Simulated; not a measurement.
# Eu4Se8Mn2, a composed functional: a self-consistent calculation at fixed positions

Program: an electronic-structure code (development build), plane waves with its own PAW datasets. The cell is a known structure type with other elements put in, then strained and with its atoms displaced. It was generated, and needn't be a real material.

## Input

Lengths are in Å, energies in eV and positions fractional. Keys for the starting density, mixing and convergence are left out.

```yaml
crystal:
  lattice:
    - [6.869903, -0.016476, 0.004589]
    - [-0.01669, 6.947291, -0.004856]
    - [-2.571858, 0.000686, 7.858137]
  atoms:
    - { symbol: Eu, position: [0.721756, 0.226708, 0.049925] }
    - { symbol: Eu, position: [0.284603, 0.724969, 0.946301] }
    - { symbol: Eu, position: [0.745495, 0.223251, 0.561054] }
    - { symbol: Eu, position: [0.240455, 0.716954, 0.431834] }
    - { symbol: Se, position: [0.081569, 0.279601, 0.39069] }
    - { symbol: Se, position: [0.920039, 0.781106, 0.615366] }
    - { symbol: Se, position: [0.093009, 0.291013, 0.913064] }
    - { symbol: Se, position: [0.910936, 0.780351, 0.077141] }
    - { symbol: Se, position: [0.517826, 0.496807, 0.261868] }
    - { symbol: Se, position: [0.48603, 0.988945, 0.731852] }
    - { symbol: Mn, position: [0.275516, 0.254988, 0.197367] }
    - { symbol: Mn, position: [0.728373, 0.75627, 0.80481] }
    - { symbol: Se, position: [0.480812, 0.979704, 0.257791] }
    - { symbol: Se, position: [0.517457, 0.476026, 0.749591] }
kpoints:
  mp_grid: { grid: [3, 3, 3], shift: [0.0, 0.0, 0.5] }
magnetization:
  spin_polarized: false
scf:
  occupations: { method: fermi_dirac, width: 0.0235 }
  lower_state_search: standard
hamiltonian:
  pseudopotentials: { kind: paw }
  xc: { exchange: r2scan, correlation: pbe }
basis:
  ecutwfc: 500
```

## Result

- Free energy: -86734.0136 eV per cell, -6195.2867 eV per atom (its zero depends on the PAW datasets)
- Energy extrapolated to zero smearing: -86733.9758 eV per cell
- Valence electrons: 226
- k-points at the start of the run: 14
- Spin: not polarised

Electrons near each atom are the smooth valence density's integral over a sphere (radii in Å: Eu 1.40, Se 1.40, Mn 1.40). The spheres may overlap, only waves up to 11 Å⁻¹ are summed, and the values aren't ionic charges.

| Atom | Electrons |
|---|---|
| Eu 1 | 14.58 |
| Eu 2 | 14.60 |
| Eu 3 | 14.59 |
| Eu 4 | 14.59 |
| Se 5 | 15.11 |
| Se 6 | 15.12 |
| Se 7 | 15.12 |
| Se 8 | 15.19 |
| Se 9 | 15.19 |
| Se 10 | 15.21 |
| Mn 11 | 14.69 |
| Mn 12 | 14.82 |
| Se 13 | 15.17 |
| Se 14 | 15.17 |

Long-wave Fourier components of the smooth valence density, as its integral over the cell times exp(-iG·r), in electrons:

| h k l | d, Å | Re | Im |
|---|---|---|---|
| 0 0 1 | 7.860 | 9.85 | 0.88 |
| 0 1 0 | 6.947 | -1.45 | 0.43 |
| 1 0 0 | 6.530 | -17.2 | -0.06 |
| 1 0 -1 | 6.026 | 27.6 | -0.06 |
| 0 1 -1 | 5.209 | 22.8 | -0.91 |
| 0 1 1 | 5.202 | -26.0 | 3.20 |
| 1 -1 0 | 4.770 | 0.86 | 8.60 |
| 1 1 0 | 4.746 | -2.36 | 10.5 |
| 1 -1 -1 | 4.560 | 10.5 | -0.07 |
| 1 1 -1 | 4.544 | -7.24 | 0.70 |
| 1 0 1 | 4.397 | -27.9 | 0.95 |
| 1 0 -2 | 3.953 | 24.1 | 0.56 |
| 0 0 2 | 3.930 | -17.2 | 2.29 |
| 1 -1 1 | 3.722 | 11.0 | 2.05 |

This state isn't known to be the ground state.
